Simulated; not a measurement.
# B2Lu, PBE: a self-consistent calculation at fixed positions

Program: an electronic-structure code (development build), plane waves with its own PAW datasets. The cell matches entry 1510749 of the Crystallography Open Database, at 1.048 times its volume per atom.

## Input

Lengths are in Å, energies in eV and positions fractional. Keys for the starting density, mixing and convergence are left out.

```yaml
crystal:
  lattice:
    - [3.295499, 0.0, 0.0]
    - [-1.647749, 2.853986, 0.0]
    - [0.0, 0.0, 3.764703]
  atoms:
    - { symbol: B, position: [0.3333, 0.6667, 0.5] }
    - { symbol: B, position: [0.6666, 0.3333, 0.5] }
    - { symbol: Lu, position: [0.0, 0.0, 0.0] }
kpoints:
  mp_grid: { grid: [6, 6, 5], shift: [0.0, 0.0, 0.5] }
magnetization:
  spin_polarized: false
scf:
  occupations: { method: gaussian, width: 0.033 }
  lower_state_search: "off"
hamiltonian:
  pseudopotentials: { kind: paw }
  xc: pbe
basis:
  ecutwfc: 420
```

## Result

- Free energy: -15046.2658 eV per cell, -5015.4219 eV per atom (its zero depends on the PAW datasets)
- Energy extrapolated to zero smearing: -15046.2656 eV per cell
- Valence electrons: 31
- k-points at the start of the run: 39
- Spin: not polarised

Electrons near each atom are the smooth valence density's integral over a sphere (radii in Å: B 1.15, Lu 1.40). The spheres may overlap, only waves up to 11 Å⁻¹ are summed, and the values aren't ionic charges.

| Atom | Electrons |
|---|---|
| B 1 | 2.94 |
| B 2 | 2.94 |
| Lu 3 | 23.11 |

Long-wave Fourier components of the smooth valence density, as its integral over the cell times exp(-iG·r), in electrons:

| h k l | d, Å | Re | Im |
|---|---|---|---|
| 0 0 1 | 3.765 | 15.6 | 0.00 |
| 0 1 0 | 2.854 | 15.4 | 0.00 |
| 1 0 0 | 2.854 | 15.4 | 0.00 |
| 1 -1 0 | 2.854 | 15.4 | 0.00 |
| 0 1 1 | 2.274 | 14.9 | 0.00 |
| 0 1 -1 | 2.274 | 14.9 | 0.00 |
| 1 0 1 | 2.274 | 14.9 | 0.00 |
| 1 0 -1 | 2.274 | 14.9 | 0.00 |
| 1 -1 1 | 2.274 | 14.9 | 0.00 |
| 1 -1 -1 | 2.274 | 14.9 | 0.00 |
| 0 0 2 | 1.882 | 12.4 | 0.00 |
| 1 -2 0 | 1.648 | 10.1 | 0.00 |
| 1 1 0 | 1.648 | 10.1 | 0.00 |
| 2 -1 0 | 1.648 | 10.1 | 0.00 |

This state isn't known to be the ground state.
